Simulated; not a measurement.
# Ge2Zr2S2, HSE06: a self-consistent calculation at fixed positions

Program: an electronic-structure code (development build), plane waves with its own PAW datasets. The cell is a known structure type with other elements put in, then strained and with its atoms displaced. It was generated, and needn't be a real material.

## Input

Lengths are in Å, energies in eV and positions fractional. Keys for the starting density, mixing and convergence are left out.

```yaml
crystal:
  lattice:
    - [3.618447, -0.014442, 0.016587]
    - [-0.014442, 3.601752, 0.003777]
    - [0.036482, 0.008308, 7.808656]
  atoms:
    - { symbol: Ge, position: [0.023519, 0.036012, 0.993968] }
    - { symbol: Ge, position: [0.50139, 0.516449, 0.994254] }
    - { symbol: Zr, position: [0.00804, 0.488424, 0.278307] }
    - { symbol: Zr, position: [0.540171, 0.983349, 0.71057] }
    - { symbol: S, position: [0.015378, 0.479508, 0.61239] }
    - { symbol: S, position: [0.494502, 0.971603, 0.367902] }
kpoints:
  mp_grid: { grid: [3, 3, 2], shift: [0, 0, 0] }
magnetization:
  spin_polarized: false
scf:
  occupations: { method: fermi_dirac }
hamiltonian:
  pseudopotentials: { kind: paw }
  xc: hse06
basis:
  ecutwfc: 420
```

## Result

The hybrid ran on the mesh above. Its free energy and density were then corrected to a 5×5×3 mesh, by adding the change that a PBE run showed between the two meshes.

- Free energy: -18776.2473 eV per cell, -3129.3745 eV per atom (its zero depends on the PAW datasets)
- Valence electrons: 64
- k-points at the start of the run: 10
- Spin: not polarised

Electrons near each atom are the smooth valence density's integral over a sphere (radii in Å: Ge 1.40, Zr 1.40, S 1.32). The spheres may overlap, only waves up to 11 Å⁻¹ are summed, and the values aren't ionic charges.

| Atom | Electrons |
|---|---|
| Ge 1 | 13.31 |
| Ge 2 | 13.31 |
| Zr 3 | 10.04 |
| Zr 4 | 10.01 |
| S 5 | 5.55 |
| S 6 | 5.56 |

Long-wave Fourier components of the smooth valence density, as its integral over the cell times exp(-iG·r), in electrons:

| h k l | d, Å | Re | Im |
|---|---|---|---|
| 0 0 1 | 7.808 | 14.1 | 0.34 |
| 0 0 2 | 3.904 | 8.42 | 0.70 |
| 1 0 0 | 3.618 | 0.09 | -0.50 |
| 0 1 0 | 3.602 | -0.26 | -0.89 |
| 1 0 1 | 3.295 | -1.73 | -9.72 |
| 0 1 1 | 3.273 | -0.79 | 7.05 |
| 1 0 -1 | 3.271 | 1.77 | 6.77 |
| 0 1 -1 | 3.268 | 0.05 | -9.81 |
| 1 0 2 | 2.666 | 0.66 | -2.30 |
| 0 1 2 | 2.650 | -0.62 | -1.24 |
| 0 1 -2 | 2.644 | -0.17 | -1.33 |
| 1 0 -2 | 2.642 | -0.68 | -2.04 |
| 0 0 3 | 2.603 | 25.7 | 3.04 |
| 1 -1 0 | 2.563 | 4.53 | 4.50 |

This state isn't known to be the ground state.
